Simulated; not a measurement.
# Ag4Zr4, PBE: a self-consistent calculation at fixed positions

Program: an electronic-structure code (development build), plane waves with its own PAW datasets. The cell is strained, with displaced atoms. It was generated, and needn't be a real material.

## Input

Lengths are in Å, energies in eV and positions fractional. Keys for the starting density, mixing and convergence are left out.

```yaml
crystal:
  lattice:
    - [6.772646, 0.010112, 0.008211]
    - [0.005056, 3.388282, -0.005717]
    - [0.007817, -0.010885, 6.448537]
  atoms:
    - { symbol: Ag, position: [0.982718, 0.50449, 0.09703] }
    - { symbol: Ag, position: [0.528167, 0.498961, 0.09623] }
    - { symbol: Ag, position: [0.225126, 0.984689, 0.909796] }
    - { symbol: Ag, position: [0.758391, 0.105259, 0.885321] }
    - { symbol: Zr, position: [0.984051, 0.504581, 0.646659] }
    - { symbol: Zr, position: [0.501962, 0.491448, 0.638261] }
    - { symbol: Zr, position: [0.245401, 0.027965, 0.362861] }
    - { symbol: Zr, position: [0.735161, 0.050928, 0.346545] }
kpoints:
  mp_grid: { grid: [3, 5, 3], shift: [0.5, 0.5, 0.0] }
magnetization:
  spin_polarized: false
scf:
  occupations: { method: fermi_dirac }
  lower_state_search: "off"
hamiltonian:
  pseudopotentials: { kind: paw }
  xc: pbe
basis:
  ecutwfc: 420
```

## Result

- Free energy: -47096.6669 eV per cell, -5887.0834 eV per atom (its zero depends on the PAW datasets)
- Energy extrapolated to zero smearing: -47096.6041 eV per cell
- Valence electrons: 124
- k-points at the start of the run: 23
- Spin: not polarised

Electrons near each atom are the smooth valence density's integral over a sphere (radii in Å: Ag 1.40, Zr 1.40). The spheres may overlap, only waves up to 11 Å⁻¹ are summed, and the values aren't ionic charges.

| Atom | Electrons |
|---|---|
| Ag 1 | 18.43 |
| Ag 2 | 18.37 |
| Ag 3 | 18.27 |
| Ag 4 | 18.55 |
| Zr 5 | 10.17 |
| Zr 6 | 10.13 |
| Zr 7 | 10.06 |
| Zr 8 | 10.19 |

Long-wave Fourier components of the smooth valence density, as its integral over the cell times exp(-iG·r), in electrons:

| h k l | d, Å | Re | Im |
|---|---|---|---|
| 1 0 0 | 6.773 | 3.09 | 6.24 |
| 0 0 1 | 6.449 | 30.8 | 0.75 |
| 1 0 1 | 4.676 | 3.78 | 4.94 |
| 1 0 -1 | 4.665 | 3.18 | 0.03 |
| 0 1 0 | 3.388 | -3.40 | -10.3 |
| 2 0 0 | 3.386 | -0.43 | -5.04 |
| 0 0 2 | 3.224 | 10.7 | 0.15 |
| 1 1 0 | 3.034 | 11.9 | -6.17 |
| 1 -1 0 | 3.027 | -7.78 | -7.87 |
| 0 1 -1 | 3.004 | -4.68 | -12.3 |
| 2 0 1 | 3.001 | -1.59 | -13.7 |
| 0 1 1 | 2.995 | 0.18 | 6.84 |
| 2 0 -1 | 2.995 | 1.82 | 6.83 |
| 1 0 2 | 2.914 | 3.42 | -1.62 |

This state isn't known to be the ground state.
